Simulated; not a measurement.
# Cd2Bi2Ca, a composed functional: a self-consistent calculation at fixed positions

Program: an electronic-structure code (development build), plane waves with its own PAW datasets. The cell is a known structure type with other elements put in, at an estimated volume. It was generated, and needn't be a real material.

## Input

Lengths are in Å, energies in eV and positions fractional. Keys for the starting density, mixing and convergence are left out.

```yaml
crystal:
  lattice:
    - [2.386843, 4.134132, 0.0]
    - [-2.386843, 4.134132, 0.0]
    - [0.0, 0.0, 7.800753]
  atoms:
    - { symbol: Cd, position: [0.3333, 0.3334, 0.6297] }
    - { symbol: Cd, position: [0.6667, 0.6666, 0.3703] }
    - { symbol: Bi, position: [0.3333, 0.3334, 0.2387] }
    - { symbol: Bi, position: [0.6667, 0.6666, 0.7613] }
    - { symbol: Ca, position: [0.0, 0.0, 0.0] }
kpoints:
  mp_grid: { grid: [4, 4, 3], shift: [0.0, 0.0, 0.0] }
magnetization:
  spin_polarized: false
scf:
  occupations: { method: fermi_dirac, width: 0.0278 }
  lower_state_search: "off"
hamiltonian:
  pseudopotentials: { kind: paw }
  xc: { exchange: { rpbe: 0.25, pbe: 0.75 }, correlation: pbesol }
basis:
  ecutwfc: 420
```

## Result

- Free energy: -43188.3624 eV per cell, -8637.6725 eV per atom (its zero depends on the PAW datasets)
- Energy extrapolated to zero smearing: -43188.3610 eV per cell
- Valence electrons: 80
- k-points at the start of the run: 17
- Spin: not polarised

Electrons near each atom are the smooth valence density's integral over a sphere (radii in Å: Cd 1.40, Bi 1.40, Ca 1.40). The spheres may overlap, only waves up to 11 Å⁻¹ are summed, and the values aren't ionic charges.

| Atom | Electrons |
|---|---|
| Cd 1 | 18.71 |
| Cd 2 | 18.71 |
| Bi 3 | 13.00 |
| Bi 4 | 13.00 |
| Ca 5 | 8.37 |

Long-wave Fourier components of the smooth valence density, as its integral over the cell times exp(-iG·r), in electrons:

| h k l | d, Å | Re | Im |
|---|---|---|---|
| 0 0 1 | 7.801 | -14.8 | 0.00 |
| 0 1 0 | 4.134 | -19.5 | 0.00 |
| 1 1 0 | 4.134 | -19.5 | 0.00 |
| 1 0 0 | 4.134 | -19.5 | 0.00 |
| 0 0 2 | 3.900 | -15.1 | 0.00 |
| 0 1 1 | 3.653 | 18.5 | 0.00 |
| 0 1 -1 | 3.653 | 13.6 | 0.00 |
| 1 0 1 | 3.653 | 18.5 | 0.00 |
| 1 0 -1 | 3.653 | 13.6 | 0.00 |
| 1 1 1 | 3.653 | 13.6 | 0.00 |
| 1 1 -1 | 3.653 | 18.5 | 0.00 |
| 0 1 2 | 2.837 | -10.7 | 0.00 |
| 0 1 -2 | 2.837 | 37.6 | 0.00 |
| 1 1 2 | 2.837 | 37.6 | 0.00 |

This state isn't known to be the ground state.
